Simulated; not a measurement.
# La2Pd2K2O6, PBE: a self-consistent calculation at fixed positions

Program: an electronic-structure code (development build), plane waves with its own PAW datasets. The cell is strained, with displaced atoms. It was generated, and needn't be a real material.

## Input

Lengths are in Å, energies in eV and positions fractional. Keys for the starting density, mixing and convergence are left out.

```yaml
crystal:
  lattice:
    - [0.012001, 3.907009, 0.011813]
    - [6.683803, -1.933287, 0.02527]
    - [1.967102, -0.015205, -7.281644]
  atoms:
    - { symbol: La, position: [0.650589, 0.29896, 0.915009] }
    - { symbol: La, position: [0.359653, 0.705773, 0.090991] }
    - { symbol: Pd, position: [0.99411, 0.996614, 0.230363] }
    - { symbol: Pd, position: [0.999223, 0.993515, 0.775426] }
    - { symbol: K, position: [0.35709, 0.716701, 0.562662] }
    - { symbol: K, position: [0.641726, 0.29178, 0.438777] }
    - { symbol: O, position: [0.840132, 0.67584, 0.865257] }
    - { symbol: O, position: [0.18201, 0.338024, 0.13102] }
    - { symbol: O, position: [0.498317, 0.985986, 0.802423] }
    - { symbol: O, position: [0.516678, 0.01892, 0.20821] }
    - { symbol: O, position: [0.159876, 0.288568, 0.719204] }
    - { symbol: O, position: [0.872416, 0.707902, 0.283262] }
kpoints:
  mp_grid: { grid: [5, 3, 3], shift: [0.0, 0.0, 0.0] }
magnetization:
  spin_polarized: false
scf:
  occupations: { method: fermi_dirac }
  lower_state_search: "off"
hamiltonian:
  pseudopotentials: { kind: paw }
  xc: pbe
basis:
  ecutwfc: 420
```

## Result

- Free energy: -32934.1121 eV per cell, -2744.5093 eV per atom (its zero depends on the PAW datasets)
- Energy extrapolated to zero smearing: -32934.0984 eV per cell
- Valence electrons: 112
- k-points at the start of the run: 23
- Spin: not polarised

Electrons near each atom are the smooth valence density's integral over a sphere (radii in Å: La 1.40, Pd 1.40, K 1.40, O 0.95). The spheres may overlap, only waves up to 11 Å⁻¹ are summed, and the values aren't ionic charges.

| Atom | Electrons |
|---|---|
| La 1 | 8.28 |
| La 2 | 8.31 |
| Pd 3 | 17.88 |
| Pd 4 | 17.89 |
| K 5 | 7.88 |
| K 6 | 7.88 |
| O 7 | 5.63 |
| O 8 | 5.61 |
| O 9 | 5.75 |
| O 10 | 5.75 |
| O 11 | 5.70 |
| O 12 | 5.72 |

Long-wave Fourier components of the smooth valence density, as its integral over the cell times exp(-iG·r), in electrons:

| h k l | d, Å | Re | Im |
|---|---|---|---|
| 0 0 1 | 7.291 | 14.2 | -0.30 |
| 0 1 0 | 6.466 | 26.7 | 1.19 |
| 0 1 1 | 5.603 | 8.27 | 0.28 |
| 0 1 -1 | 4.319 | 0.18 | -0.28 |
| 1 0 0 | 3.748 | 13.5 | 0.24 |
| 1 -1 0 | 3.732 | 14.4 | -0.88 |
| 0 0 2 | 3.645 | -30.4 | 1.31 |
| 0 1 2 | 3.594 | -29.7 | 0.42 |
| 1 -1 -1 | 3.435 | 4.92 | -0.22 |
| 1 0 1 | 3.430 | 5.31 | 0.17 |
| 0 2 1 | 3.284 | 5.18 | -0.35 |
| 1 0 -1 | 3.244 | 2.59 | 0.23 |
| 0 2 0 | 3.233 | 3.03 | 2.24 |
| 1 -1 1 | 3.220 | 3.94 | 1.09 |

This state isn't known to be the ground state.
